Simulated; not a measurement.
# Au6Cu2, PBEsol +U with spin-orbit coupling: a self-consistent calculation at fixed positions

Program: an electronic-structure code (development build), plane waves with its own PAW datasets. The cell matches entry 1510492 of the Crystallography Open Database, at 0.994 times its volume per atom.

## Input

Lengths are in Å, energies in eV and positions fractional. Keys for the starting density, mixing and convergence are left out.

```yaml
crystal:
  lattice:
    - [7.94324876, 0.0, 0.0]
    - [0.0, 3.97162438, 0.0]
    - [0.0, 0.0, 3.97162438]
  atoms:
    - { symbol: Au, position: [0.0, 0.5, 0.5] }
    - { symbol: Au, position: [0.5, 0.5, 0.5] }
    - { symbol: Au, position: [0.25, 0.0, 0.5] }
    - { symbol: Au, position: [0.75, 0.0, 0.5] }
    - { symbol: Au, position: [0.25, 0.5, 0.0] }
    - { symbol: Au, position: [0.75, 0.5, 0.0] }
    - { symbol: Cu, position: [0.0, 0.0, 0.0], spin: 1, spin_axis: [0.0, 0.0, 1.0] }
    - { symbol: Cu, position: [0.5, 0.0, 0.0], spin: 1, spin_axis: [0.0, 0.0, 1.0] }
kpoints:
  mp_grid: { grid: [3, 5, 5], shift: [0.5, 0.0, 0.0] }
magnetization:
  noncollinear: true
  spin_orbit: true
scf:
  occupations: { method: fermi_dirac }
hamiltonian:
  pseudopotentials: { kind: paw_fr }
  xc: pbesol
  hubbard:
    projectors: all-electron-ortho-atomic
    sites: [{ species: Cu, l: d, u_eff: 1.01 }]
basis:
  ecutwfc: 420
```

## Result

- Free energy: -91441.4689 eV per cell, -11430.1836 eV per atom (its zero depends on the PAW datasets)
- Energy extrapolated to zero smearing: -91441.4172 eV per cell
- Valence electrons: 152
- k-points at the start of the run: 18
- Spin: spinor wavefunctions, with every site's spin moment under 0.01 μB

Electrons near each atom are the smooth valence density's integral over a sphere (radii in Å: Au 1.40, Cu 1.40). The spheres may overlap, only waves up to 11 Å⁻¹ are summed, and the values aren't ionic charges.

| Atom | Electrons |
|---|---|
| Au 1 | 17.92 |
| Au 2 | 17.92 |
| Au 3 | 17.92 |
| Au 4 | 17.92 |
| Au 5 | 17.92 |
| Au 6 | 17.92 |
| Cu 7 | 18.44 |
| Cu 8 | 18.44 |

Eigenvalues of the Hubbard occupation matrices (spin and orbital together):

- Cu 7 3d: 0.98 0.98 0.98 0.98 0.98 0.98 0.99 0.99 0.99 0.99
- Cu 8 3d: 0.98 0.98 0.98 0.98 0.98 0.98 0.99 0.99 0.99 0.99

Long-wave Fourier components of the smooth valence density, as its integral over the cell times exp(-iG·r), in electrons:

| h k l | d, Å | Re | Im |
|---|---|---|---|
| 0 0 1 | 3.972 | 3.89 | 0.00 |
| 0 1 0 | 3.972 | 3.89 | 0.00 |
| 2 0 0 | 3.972 | 3.89 | 0.00 |
| 0 1 1 | 2.808 | 6.29 | 0.00 |
| 0 1 -1 | 2.808 | 6.29 | 0.00 |
| 2 0 1 | 2.808 | 6.29 | 0.00 |
| 2 0 -1 | 2.808 | 6.29 | 0.00 |
| 2 1 0 | 2.808 | 6.29 | 0.00 |
| 2 -1 0 | 2.808 | 6.29 | 0.00 |
| 2 1 1 | 2.293 | 76.9 | 0.00 |
| 2 1 -1 | 2.293 | 76.9 | 0.00 |
| 2 -1 1 | 2.293 | 76.9 | 0.00 |
| 2 -1 -1 | 2.293 | 76.9 | 0.00 |
| 0 0 2 | 1.986 | 64.3 | 0.00 |

This state isn't known to be the ground state.
